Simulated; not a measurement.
# O6La2Si2Ca, a composed functional: a self-consistent calculation at fixed positions

Program: an electronic-structure code (development build), plane waves with its own PAW datasets. The cell is a known structure type with other elements put in, at an estimated volume. It was generated, and needn't be a real material.

## Input

Lengths are in Å, energies in eV and positions fractional. Keys for the starting density, mixing and convergence are left out.

```yaml
crystal:
  lattice:
    - [0.0, 5.526601, 0.0]
    - [4.901908, -2.763301, 0.0]
    - [-1.590088, 2.763301, -5.882331]
  atoms:
    - { symbol: O, position: [0.278, 0.378, 0.822] }
    - { symbol: O, position: [0.722, 0.622, 0.178] }
    - { symbol: La, position: [0.21117, 0.73919, 0.31685] }
    - { symbol: La, position: [0.78883, 0.26081, 0.68315] }
    - { symbol: O, position: [0.297, 0.7617, 0.7257] }
    - { symbol: O, position: [0.261, 0.2383, 0.2743] }
    - { symbol: O, position: [0.703, 0.2383, 0.2743] }
    - { symbol: O, position: [0.739, 0.7617, 0.7257] }
    - { symbol: Si, position: [0.437, 0.626, 0.752] }
    - { symbol: Si, position: [0.563, 0.374, 0.248] }
    - { symbol: Ca, position: [0.0, 0.0, 0.0] }
kpoints:
  mp_grid: { grid: [4, 4, 3], shift: [0.0, 0.5, 0.0] }
magnetization:
  spin_polarized: false
scf:
  occupations: { method: fermi_dirac, width: 0.0271 }
  lower_state_search: "off"
hamiltonian:
  pseudopotentials: { kind: paw }
  xc: { exchange: r2scan, correlation: pbesol }
basis:
  ecutwfc: 500
```

## Result

- Free energy: -19082.6542 eV per cell, -1734.7867 eV per atom (its zero depends on the PAW datasets)
- Energy extrapolated to zero smearing: -19082.6489 eV per cell
- Valence electrons: 76
- k-points at the start of the run: 24
- Spin: not polarised

Electrons near each atom are the smooth valence density's integral over a sphere (radii in Å: O 0.95, La 1.40, Si 1.40, Ca 1.40). The spheres may overlap, only waves up to 11 Å⁻¹ are summed, and the values aren't ionic charges.

| Atom | Electrons |
|---|---|
| O 1 | 6.04 |
| O 2 | 6.04 |
| La 3 | 8.19 |
| La 4 | 8.19 |
| O 5 | 6.03 |
| O 6 | 6.03 |
| O 7 | 6.03 |
| O 8 | 6.03 |
| Si 9 | 9.92 |
| Si 10 | 9.92 |
| Ca 11 | 8.59 |

Long-wave Fourier components of the smooth valence density, as its integral over the cell times exp(-iG·r), in electrons:

| h k l | d, Å | Re | Im |
|---|---|---|---|
| 0 0 1 | 5.882 | 3.25 | 0.00 |
| 0 1 0 | 4.732 | -2.90 | 0.00 |
| 1 0 0 | 4.640 | 0.76 | 0.00 |
| 1 -1 1 | 4.640 | 0.76 | 0.00 |
| 0 1 -1 | 4.271 | 9.87 | 0.00 |
| 1 0 1 | 4.233 | 4.82 | 0.00 |
| 1 -1 0 | 4.233 | 4.81 | 0.00 |
| 0 1 1 | 3.291 | -3.00 | 0.00 |
| 1 0 -1 | 3.247 | 3.69 | 0.00 |
| 1 -1 2 | 3.247 | 3.69 | 0.00 |
| 0 0 2 | 2.941 | -24.0 | 0.00 |
| 0 1 -2 | 2.854 | 4.87 | 0.00 |
| 1 0 2 | 2.851 | 22.0 | 0.00 |
| 1 -1 -1 | 2.851 | 22.0 | 0.00 |

This state isn't known to be the ground state.
